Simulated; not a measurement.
# Pd2O2, PBE: a self-consistent calculation at fixed positions

Program: an electronic-structure code (development build), plane waves with its own PAW datasets. The cell is a known structure type with other elements put in, at an estimated volume. It was generated, and needn't be a real material.

## Input

Lengths are in Å, energies in eV and positions fractional. Keys for the starting density, mixing and convergence are left out.

```yaml
crystal:
  lattice:
    - [4.38808641, 2.1940432, 2.1940432]
    - [2.1940432, 4.38808641, 2.1940432]
    - [2.1940432, 2.1940432, 4.38808641]
  atoms:
    - { symbol: Pd, position: [0.0, 0.0, 0.0], spin: 1.0 }
    - { symbol: Pd, position: [0.5, 0.5, 0.5], spin: 1.0 }
    - { symbol: O, position: [0.25, 0.25, 0.25] }
    - { symbol: O, position: [0.75, 0.75, 0.75] }
kpoints:
  mp_grid: { grid: [7, 7, 7], shift: [0.5, 0.5, 0.5] }
magnetization:
  spin_polarized: true
scf:
  occupations: { method: fermi_dirac, width: 0.0359 }
hamiltonian:
  pseudopotentials: { kind: paw }
  xc: pbe
basis:
  ecutwfc: 420
```

## Result

- Free energy: -15075.2343 eV per cell, -3768.8086 eV per atom (its zero depends on the PAW datasets)
- Energy extrapolated to zero smearing: -15075.2277 eV per cell
- Valence electrons: 48
- k-points at the start of the run: 44
- Spin: collinear, with every site's spin moment under 0.01 μB

Electrons near each atom are the smooth valence density's integral over a sphere (radii in Å: Pd 1.40, O 0.95). The spheres may overlap, only waves up to 11 Å⁻¹ are summed, and the values aren't ionic charges.

| Atom | Electrons |
|---|---|
| Pd 1 | 17.35 |
| Pd 2 | 17.35 |
| O 3 | 5.60 |
| O 4 | 5.60 |

Long-wave Fourier components of the smooth valence density, as the integral over the cell of the density times exp(-iG·r), in electrons:

| h k l | d, Å | Re | Im |
|---|---|---|---|
| 0 1 1 | 2.534 | 12.3 | 0.00 |
| 1 0 1 | 2.534 | 12.3 | 0.00 |
| 1 1 0 | 2.534 | 12.3 | 0.00 |
| 2 2 2 | 2.534 | 12.3 | 0.00 |
| 1 2 1 | 2.194 | 23.6 | 0.00 |
| 1 1 2 | 2.194 | 23.6 | 0.00 |
| 2 1 1 | 2.194 | 23.6 | 0.00 |
| 0 1 -1 | 1.551 | 13.1 | 0.00 |
| 1 -1 0 | 1.551 | 13.1 | 0.00 |
| 1 0 -1 | 1.551 | 13.1 | 0.00 |
| 3 3 2 | 1.551 | 13.1 | 0.00 |
| 2 3 3 | 1.551 | 13.1 | 0.00 |
| 3 2 3 | 1.551 | 13.1 | 0.00 |
| 0 2 0 | 1.323 | 3.27 | 0.00 |

This state isn't known to be the ground state.
